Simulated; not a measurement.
# WBr, PBEsol: a self-consistent calculation at fixed positions

Program: an electronic-structure code (development build), plane waves with its own PAW datasets. The cell is a known structure type with other elements put in, at an estimated volume. It was generated, and needn't be a real material.

## Input

Lengths are in Å, energies in eV and positions fractional. Keys for the starting density, mixing and convergence are left out.

```yaml
crystal:
  lattice:
    - [-2.83946282, 3.02010499, 0.0]
    - [2.83946282, 0.0, 3.22332682]
    - [2.83946282, 3.02010499, 0.0]
  atoms:
    - { symbol: W, position: [0.0, 0.0, 0.0] }
    - { symbol: Br, position: [0.5, 0.0, 0.5] }
kpoints:
  mp_grid: { grid: [5, 6, 5], shift: [0.0, 0.0, 0.0] }
magnetization:
  spin_polarized: false
scf:
  occupations: { method: fermi_dirac, width: 0.1447 }
  lower_state_search: "off"
hamiltonian:
  pseudopotentials: { kind: paw }
  xc: pbesol
basis:
  ecutwfc: 420
```

## Result

- Free energy: -12987.1168 eV per cell, -6493.5584 eV per atom (its zero depends on the PAW datasets)
- Energy extrapolated to zero smearing: -12986.8980 eV per cell
- Valence electrons: 21
- k-points at the start of the run: 48
- Spin: not polarised

Electrons near each atom are the smooth valence density's integral over a sphere (radii in Å: W 1.40, Br 1.40). The spheres may overlap, only waves up to 11 Å⁻¹ are summed, and the values aren't ionic charges.

| Atom | Electrons |
|---|---|
| W 1 | 11.89 |
| Br 2 | 5.98 |

Long-wave Fourier components of the smooth valence density, as its integral over the cell times exp(-iG·r), in electrons:

| h k l | d, Å | Re | Im |
|---|---|---|---|
| 0 0 1 | 3.482 | 4.93 | 0.00 |
| 1 0 0 | 3.482 | 4.93 | 0.00 |
| 1 -1 0 | 3.482 | 4.93 | 0.00 |
| 0 1 1 | 3.482 | 4.93 | 0.00 |
| 0 1 0 | 3.223 | 10.9 | 0.00 |
| 1 0 1 | 3.020 | 10.0 | 0.00 |
| 1 -1 -1 | 2.840 | 9.25 | 0.00 |
| 1 -1 1 | 2.204 | 5.97 | 0.00 |
| 1 1 1 | 2.204 | 5.97 | 0.00 |
| 1 0 -1 | 2.131 | 5.54 | 0.00 |
| 1 -2 -1 | 2.131 | 5.53 | 0.00 |
| 0 1 2 | 2.069 | 5.16 | 0.00 |
| 2 -1 0 | 2.069 | 5.16 | 0.00 |
| 0 1 -1 | 1.907 | 3.07 | 0.00 |

This state isn't known to be the ground state.
